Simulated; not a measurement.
# Li2Br2, a composed functional: a self-consistent calculation at fixed positions

Program: an electronic-structure code (development build), plane waves with its own PAW datasets. The cell is disordered. It was generated, and needn't be a real material.

## Input

Lengths are in Å, energies in eV and positions fractional. Keys for the starting density, mixing and convergence are left out.

```yaml
crystal:
  lattice:
    - [4.624417, -0.079101, 0.503614]
    - [-0.448928, 5.021285, 0.826947]
    - [-0.035126, -0.537565, 3.989333]
  atoms:
    - { symbol: Li, position: [0.987712, 0.075804, 0.676971] }
    - { symbol: Li, position: [0.060701, 0.549129, 0.105427] }
    - { symbol: Br, position: [0.527876, 0.417126, 0.586991] }
    - { symbol: Br, position: [0.551386, 0.914105, 0.233863] }
kpoints:
  mp_grid: { grid: [4, 4, 5], shift: [0.5, 0.0, 0.5] }
magnetization:
  spin_polarized: false
scf:
  occupations: { method: cold, width: 0.0695 }
  lower_state_search: "off"
hamiltonian:
  pseudopotentials: { kind: paw }
  xc: { exchange: slater, correlation: vwn5 }
basis:
  ecutwfc: 420
```

## Result

- Free energy: -5794.9526 eV per cell, -1448.7382 eV per atom (its zero depends on the PAW datasets)
- Energy extrapolated to zero smearing: -5794.9526 eV per cell
- Valence electrons: 20
- k-points at the start of the run: 40
- Spin: not polarised

Electrons near each atom are the smooth valence density's integral over a sphere (radii in Å: Li 1.40, Br 1.40). The spheres may overlap, only waves up to 11 Å⁻¹ are summed, and the values aren't ionic charges.

| Atom | Electrons |
|---|---|
| Li 1 | 2.33 |
| Li 2 | 2.27 |
| Br 3 | 6.09 |
| Br 4 | 6.09 |

Long-wave Fourier components of the smooth valence density, as its integral over the cell times exp(-iG·r), in electrons:

| h k l | d, Å | Re | Im |
|---|---|---|---|
| 0 1 0 | 5.086 | -0.16 | -0.28 |
| 1 0 0 | 4.610 | -5.57 | 1.85 |
| 0 0 1 | 4.002 | -2.49 | -1.44 |
| 1 -1 0 | 3.580 | 0.19 | 1.65 |
| 1 1 0 | 3.272 | 0.15 | 0.93 |
| 0 1 1 | 3.206 | 4.22 | 0.70 |
| 1 0 1 | 3.191 | 3.02 | 0.97 |
| 0 1 -1 | 3.087 | -3.03 | 3.74 |
| 1 0 -1 | 2.878 | 2.33 | -2.52 |
| 1 -1 1 | 2.742 | -1.90 | 6.01 |
| 1 1 1 | 2.666 | -3.28 | 5.88 |
| 1 -1 -1 | 2.600 | -4.93 | -3.48 |
| 0 2 0 | 2.543 | 4.25 | 1.06 |
| 1 1 -1 | 2.419 | -3.72 | -3.95 |

This state isn't known to be the ground state.
